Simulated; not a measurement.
# Th4Ga8, PBE: a self-consistent calculation at fixed positions

Program: an electronic-structure code (development build), plane waves with its own PAW datasets. The cell is strained, with displaced atoms. It was generated, and needn't be a real material.

## Input

Lengths are in Å, energies in eV and positions fractional. Keys for the starting density, mixing and convergence are left out.

```yaml
crystal:
  lattice:
    - [4.243673, 7.424763, -0.047748]
    - [-4.208193, 7.404279, -0.014216]
    - [-0.016781, -0.017904, 4.271632]
  atoms:
    - { symbol: Th, position: [0.981761, 0.004524, 0.107862] }
    - { symbol: Th, position: [0.065196, 0.450512, 0.886733] }
    - { symbol: Th, position: [0.475934, 0.003915, 0.994598] }
    - { symbol: Th, position: [0.479939, 0.541921, 0.932178] }
    - { symbol: Ga, position: [0.190996, 0.156893, 0.472635] }
    - { symbol: Ga, position: [0.159644, 0.636486, 0.53576] }
    - { symbol: Ga, position: [0.666789, 0.185694, 0.503331] }
    - { symbol: Ga, position: [0.685713, 0.662353, 0.567802] }
    - { symbol: Ga, position: [0.345969, 0.314936, 0.502702] }
    - { symbol: Ga, position: [0.317198, 0.819097, 0.491011] }
    - { symbol: Ga, position: [0.817698, 0.310691, 0.466143] }
    - { symbol: Ga, position: [0.810309, 0.845651, 0.561514] }
kpoints:
  mp_grid: { grid: [3, 3, 4], shift: [0.5, 0.5, 0.0] }
magnetization:
  spin_polarized: false
scf:
  occupations: { method: fermi_dirac }
  lower_state_search: "off"
hamiltonian:
  pseudopotentials: { kind: paw }
  xc: pbe
basis:
  ecutwfc: 420
```

## Result

- Free energy: -83200.2270 eV per cell, -6933.3522 eV per atom (its zero depends on the PAW datasets)
- Energy extrapolated to zero smearing: -83200.1174 eV per cell
- Valence electrons: 152
- k-points at the start of the run: 19
- Spin: not polarised

Electrons near each atom are the smooth valence density's integral over a sphere (radii in Å: Th 1.40, Ga 1.40). The spheres may overlap, only waves up to 11 Å⁻¹ are summed, and the values aren't ionic charges.

| Atom | Electrons |
|---|---|
| Th 1 | 8.56 |
| Th 2 | 8.70 |
| Th 3 | 8.55 |
| Th 4 | 8.56 |
| Ga 5 | 12.47 |
| Ga 6 | 12.49 |
| Ga 7 | 12.62 |
| Ga 8 | 12.26 |
| Ga 9 | 12.61 |
| Ga 10 | 12.38 |
| Ga 11 | 12.52 |
| Ga 12 | 12.28 |

Long-wave Fourier components of the smooth valence density, as its integral over the cell times exp(-iG·r), in electrons:

| h k l | d, Å | Re | Im |
|---|---|---|---|
| 1 1 0 | 7.414 | -0.14 | 3.17 |
| 1 0 0 | 7.358 | -2.96 | -4.11 |
| 0 1 0 | 7.328 | 0.61 | -4.10 |
| 2 1 0 | 4.276 | 0.23 | 8.86 |
| 0 0 1 | 4.271 | -60.2 | 9.78 |
| 1 2 0 | 4.258 | 1.28 | -2.98 |
| 1 -1 0 | 4.226 | 0.54 | 3.71 |
| 1 1 -1 | 3.715 | 4.28 | 5.69 |
| 1 0 -1 | 3.712 | 3.19 | 0.72 |
| 2 2 0 | 3.707 | -6.92 | -4.62 |
| 0 1 1 | 3.695 | -9.67 | -7.22 |
| 1 1 1 | 3.688 | -6.45 | -13.7 |
| 0 1 -1 | 3.686 | 11.5 | 14.5 |
| 2 0 0 | 3.679 | -28.9 | -0.26 |

This state isn't known to be the ground state.
